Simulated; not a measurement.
# P4Cu2Y, PBE: a self-consistent calculation at fixed positions

Program: an electronic-structure code (development build), plane waves with its own PAW datasets. The cell is a crystal's, with a point defect. It was generated, and needn't be a real material.

## Input

Lengths are in Å, energies in eV and positions fractional. Keys for the starting density, mixing and convergence are left out.

```yaml
crystal:
  lattice:
    - [2.592258, 2.630281, 0.010674]
    - [2.579588, -2.617747, -0.019555]
    - [0.016273, -0.054802, -9.381037]
  atoms:
    - { symbol: P, position: [0.249788, 0.233454, 0.995137] }
    - { symbol: P, position: [0.744494, 0.746143, 0.997673] }
    - { symbol: Cu, position: [0.253685, 0.253604, 0.497212], spin: 1.0 }
    - { symbol: Cu, position: [0.752751, 0.7614, 0.500255], spin: 1.0 }
    - { symbol: "Y", position: [0.247099, 0.72592, 0.765371] }
    - { symbol: P, position: [0.27072, 0.743584, 0.344873] }
    - { symbol: P, position: [0.749092, 0.257435, 0.655482] }
kpoints:
  mp_grid: { grid: [5, 5, 2], shift: [0.5, 0.0, 0.0] }
magnetization:
  spin_polarized: true
scf:
  occupations: { method: fermi_dirac }
hamiltonian:
  pseudopotentials: { kind: paw }
  xc: pbe
total_charge: 1
basis:
  ecutwfc: 420
```

## Result

- Free energy: -20132.4879 eV per cell, -2876.0697 eV per atom (its zero depends on the PAW datasets)
- Energy extrapolated to zero smearing: -20132.4075 eV per cell
- Valence electrons: 68
- k-points at the start of the run: 26
- Spin: collinear, with every site's spin moment under 0.01 μB

Electrons near each atom are the smooth valence density's integral over a sphere (radii in Å: P 1.39, Cu 1.40, Y 1.40). The spheres may overlap, only waves up to 11 Å⁻¹ are summed, and the values aren't ionic charges.

| Atom | Electrons |
|---|---|
| P 1 | 4.23 |
| P 2 | 4.21 |
| Cu 3 | 18.93 |
| Cu 4 | 18.94 |
| Y 5 | 9.02 |
| P 6 | 4.24 |
| P 7 | 4.76 |

Long-wave Fourier components of the smooth valence density, as its integral over the cell times exp(-iG·r), in electrons:

| h k l | d, Å | Re | Im |
|---|---|---|---|
| 0 0 1 | 9.380 | -31.8 | 9.84 |
| 0 0 2 | 4.690 | 29.9 | 2.28 |
| 1 0 0 | 3.693 | -0.39 | -6.33 |
| 0 1 0 | 3.675 | -0.25 | 6.21 |
| 1 0 -1 | 3.443 | -1.92 | -0.97 |
| 0 1 1 | 3.434 | -3.10 | -0.28 |
| 1 0 1 | 3.429 | 2.32 | -0.30 |
| 0 1 -1 | 3.409 | 2.01 | 1.57 |
| 0 0 3 | 3.127 | -23.9 | -5.65 |
| 1 0 -2 | 2.909 | -4.72 | 5.03 |
| 0 1 2 | 2.908 | -1.70 | -4.93 |
| 1 0 2 | 2.893 | 4.33 | 4.62 |
| 0 1 -2 | 2.878 | 4.87 | -4.60 |
| 1 -1 0 | 2.624 | 22.7 | 1.36 |

This state isn't known to be the ground state.
